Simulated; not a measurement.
# LiCs2F6Ga, PBE0: a self-consistent calculation at fixed positions

Program: an electronic-structure code (development build), plane waves with its own PAW datasets. The cell is strained, with displaced atoms. It was generated, and needn't be a real material.

## Input

Lengths are in Å, energies in eV and positions fractional. Keys for the starting density, mixing and convergence are left out.

```yaml
crystal:
  lattice:
    - [3.044575, 5.328263, -0.012996]
    - [-3.139762, 5.383219, -0.05161]
    - [0.031428, -0.030358, 5.118203]
  atoms:
    - { symbol: Li, position: [0.0055, 0.960839, 0.511016] }
    - { symbol: Cs, position: [0.330587, 0.313533, 0.279075] }
    - { symbol: Cs, position: [0.653084, 0.691464, 0.753638] }
    - { symbol: F, position: [0.119367, 0.174325, 0.743481] }
    - { symbol: F, position: [0.719579, 0.145183, 0.788061] }
    - { symbol: F, position: [0.102462, 0.740048, 0.765281] }
    - { symbol: F, position: [0.296274, 0.845849, 0.26009] }
    - { symbol: F, position: [0.858768, 0.835891, 0.194916] }
    - { symbol: F, position: [0.849523, 0.292584, 0.230258] }
    - { symbol: Ga, position: [0.017014, 0.01272, 0.013293] }
kpoints:
  mp_grid: { grid: [2, 2, 2], shift: [0, 0, 0] }
magnetization:
  spin_polarized: false
scf:
  occupations: { method: gaussian, width: 0.0592 }
hamiltonian:
  pseudopotentials: { kind: paw }
  xc: pbe0
basis:
  ecutwfc: 420
```

## Result

The hybrid ran on the mesh above. Its free energy and density were then corrected to a 4×4×4 mesh, by adding the change that a PBE run showed between the two meshes.

- Free energy: -20198.4234 eV per cell, -2019.8423 eV per atom (its zero depends on the PAW datasets)
- Valence electrons: 76
- k-points at the start of the run: 8
- Spin: not polarised

Electrons near each atom are the smooth valence density's integral over a sphere (radii in Å: Li 1.40, Cs 1.40, F 0.96, Ga 1.40). The spheres may overlap, only waves up to 11 Å⁻¹ are summed, and the values aren't ionic charges.

| Atom | Electrons |
|---|---|
| Li 1 | 3.68 |
| Cs 2 | 6.70 |
| Cs 3 | 6.70 |
| F 4 | 6.73 |
| F 5 | 6.75 |
| F 6 | 6.77 |
| F 7 | 6.73 |
| F 8 | 6.74 |
| F 9 | 6.75 |
| Ga 10 | 12.73 |

Long-wave Fourier components of the smooth valence density, as its integral over the cell times exp(-iG·r), in electrons:

| h k l | d, Å | Re | Im |
|---|---|---|---|
| 0 1 0 | 5.396 | 20.8 | -0.01 |
| 1 1 0 | 5.355 | 18.2 | -1.70 |
| 1 0 0 | 5.314 | 21.9 | 0.67 |
| 0 0 1 | 5.118 | 12.1 | -0.36 |
| 0 1 -1 | 3.744 | 9.26 | -0.76 |
| 1 1 -1 | 3.722 | 9.86 | 1.04 |
| 1 0 1 | 3.695 | 8.06 | 5.29 |
| 0 1 1 | 3.683 | 9.57 | 0.59 |
| 1 1 1 | 3.678 | 7.75 | 0.11 |
| 1 0 -1 | 3.678 | 11.5 | 1.97 |
| 1 2 0 | 3.115 | 6.79 | -0.85 |
| 1 -1 0 | 3.092 | 8.66 | -0.73 |
| 2 1 0 | 3.068 | 7.46 | 0.14 |
| 0 2 0 | 2.698 | -11.8 | 1.77 |

This state isn't known to be the ground state.
